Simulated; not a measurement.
# Zn2Al4O7, r2SCAN: a self-consistent calculation at fixed positions

Program: an electronic-structure code (development build), plane waves with its own PAW datasets. The cell is a crystal's, with a point defect. It was generated, and needn't be a real material.

## Input

Lengths are in Å, energies in eV and positions fractional. Keys for the starting density, mixing and convergence are left out.

```yaml
crystal:
  lattice:
    - [0.10856, 4.127106, 4.131055]
    - [4.161211, 0.030873, 4.208742]
    - [4.235548, 4.279131, -0.043465]
  atoms:
    - { symbol: Zn, position: [0.130558, 0.120088, 0.126499] }
    - { symbol: Zn, position: [0.881745, 0.87717, 0.878754] }
    - { symbol: Al, position: [0.511201, 0.494082, 0.521312] }
    - { symbol: Al, position: [0.993576, 0.47648, 0.503301] }
    - { symbol: Al, position: [0.497996, 0.511735, 0.000784] }
    - { symbol: Al, position: [0.503242, 0.995526, 0.501077] }
    - { symbol: O, position: [0.25093, 0.258955, 0.258954] }
    - { symbol: O, position: [0.27597, 0.742565, 0.728084] }
    - { symbol: O, position: [0.262848, 0.2773, 0.698521] }
    - { symbol: O, position: [0.714073, 0.261404, 0.279583] }
    - { symbol: O, position: [0.716898, 0.755638, 0.744578] }
    - { symbol: O, position: [0.263319, 0.707913, 0.242433] }
    - { symbol: O, position: [0.743084, 0.715689, 0.310304] }
kpoints:
  mp_grid: { grid: [4, 4, 4], shift: [0.0, 0.5, 0.0] }
magnetization:
  spin_polarized: false
scf:
  occupations: { method: cold, width: 0.0339 }
  lower_state_search: "off"
hamiltonian:
  pseudopotentials: { kind: paw }
  xc: r2scan
basis:
  ecutwfc: 500
```

## Result

- Free energy: -12806.7493 eV per cell, -985.1346 eV per atom (its zero depends on the PAW datasets)
- Energy extrapolated to zero smearing: -12806.7493 eV per cell
- Valence electrons: 78
- k-points at the start of the run: 32
- Spin: not polarised

Electrons near each atom are the smooth valence density's integral over a sphere (radii in Å: Zn 1.40, Al 1.40, O 0.95). The spheres may overlap, only waves up to 11 Å⁻¹ are summed, and the values aren't ionic charges.

| Atom | Electrons |
|---|---|
| Zn 1 | 11.75 |
| Zn 2 | 11.47 |
| Al 3 | 2.98 |
| Al 4 | 3.00 |
| Al 5 | 2.87 |
| Al 6 | 3.05 |
| O 7 | 5.80 |
| O 8 | 5.84 |
| O 9 | 5.80 |
| O 10 | 5.79 |
| O 11 | 5.79 |
| O 12 | 5.81 |
| O 13 | 5.85 |

Long-wave Fourier components of the smooth valence density, as its integral over the cell times exp(-iG·r), in electrons:

| h k l | d, Å | Re | Im |
|---|---|---|---|
| 0 0 1 | 4.923 | 5.77 | -5.24 |
| 1 1 1 | 4.856 | -7.17 | -4.23 |
| 0 1 0 | 4.807 | 7.47 | 5.10 |
| 1 0 0 | 4.689 | 7.12 | -5.85 |
| 1 1 0 | 4.190 | -4.32 | 0.14 |
| 1 0 1 | 4.183 | 4.95 | -1.50 |
| 0 1 1 | 4.141 | -4.59 | 2.60 |
| 1 1 2 | 3.010 | -13.2 | -0.30 |
| 0 1 -1 | 3.005 | 22.6 | -1.00 |
| 1 2 1 | 2.959 | -21.6 | 2.81 |
| 1 0 -1 | 2.932 | 13.5 | -0.51 |
| 2 1 1 | 2.918 | -12.7 | 2.66 |
| 1 -1 0 | 2.880 | 21.0 | 1.36 |
| 1 0 2 | 2.571 | -15.4 | 5.30 |

This state isn't known to be the ground state.
